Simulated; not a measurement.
# F6NaVCs2, PBE: a self-consistent calculation at fixed positions

Program: an electronic-structure code (development build), plane waves with its own PAW datasets. The cell is a known structure type with other elements put in, at an estimated volume. It was generated, and needn't be a real material.

## Input

Lengths are in Å, energies in eV and positions fractional. Keys for the starting density, mixing and convergence are left out.

```yaml
crystal:
  lattice:
    - [0.0, 4.209873, 4.209873]
    - [4.209873, 0.0, 4.209873]
    - [4.209873, 4.209873, 0.0]
  atoms:
    - { symbol: F, position: [0.77, 0.23, 0.23] }
    - { symbol: F, position: [0.23, 0.77, 0.23] }
    - { symbol: F, position: [0.23, 0.77, 0.77] }
    - { symbol: F, position: [0.77, 0.23, 0.77] }
    - { symbol: F, position: [0.23, 0.23, 0.77] }
    - { symbol: F, position: [0.77, 0.77, 0.23] }
    - { symbol: Na, position: [0.5, 0.5, 0.5] }
    - { symbol: V, position: [0.0, 0.0, 0.0] }
    - { symbol: Cs, position: [0.25, 0.25, 0.25] }
    - { symbol: Cs, position: [0.75, 0.75, 0.75] }
kpoints:
  mp_grid: { grid: [4, 4, 4], shift: [0.0, 0.0, 0.0] }
magnetization:
  spin_polarized: false
scf:
  occupations: { method: fermi_dirac }
  lower_state_search: "off"
hamiltonian:
  pseudopotentials: { kind: paw }
  xc: pbe
basis:
  ecutwfc: 420
```

## Result

- Free energy: -20601.3446 eV per cell, -2060.1345 eV per atom (its zero depends on the PAW datasets)
- Energy extrapolated to zero smearing: -20601.1571 eV per cell
- Valence electrons: 82
- k-points at the start of the run: 8
- Spin: not polarised

Electrons near each atom are the smooth valence density's integral over a sphere (radii in Å: F 0.96, Na 1.40, V 1.40, Cs 1.40). The spheres may overlap, only waves up to 11 Å⁻¹ are summed, and the values aren't ionic charges.

| Atom | Electrons |
|---|---|
| F 1 | 6.73 |
| F 2 | 6.73 |
| F 3 | 6.73 |
| F 4 | 6.73 |
| F 5 | 6.73 |
| F 6 | 6.73 |
| Na 7 | 8.46 |
| V 8 | 13.07 |
| Cs 9 | 6.75 |
| Cs 10 | 6.75 |

Long-wave Fourier components of the smooth valence density, as the integral over the cell of the density times exp(-iG·r), in electrons:

| h k l | d, Å | Re | Im |
|---|---|---|---|
| 0 0 1 | 4.861 | 7.62 | 0.00 |
| 0 1 0 | 4.861 | 7.62 | 0.00 |
| 1 0 0 | 4.861 | 7.62 | 0.00 |
| 1 1 1 | 4.861 | 7.62 | 0.00 |
| 0 1 1 | 4.210 | 20.3 | 0.00 |
| 1 0 1 | 4.210 | 20.3 | 0.00 |
| 1 1 0 | 4.210 | 20.3 | 0.00 |
| 0 1 -1 | 2.977 | 10.4 | 0.00 |
| 1 0 -1 | 2.977 | 10.4 | 0.00 |
| 1 1 2 | 2.977 | 10.4 | 0.00 |
| 1 2 1 | 2.977 | 10.4 | 0.00 |
| 1 -1 0 | 2.977 | 10.4 | 0.00 |
| 2 1 1 | 2.977 | 10.4 | 0.00 |
| 0 1 2 | 2.539 | -0.08 | 0.00 |

This state isn't known to be the ground state.
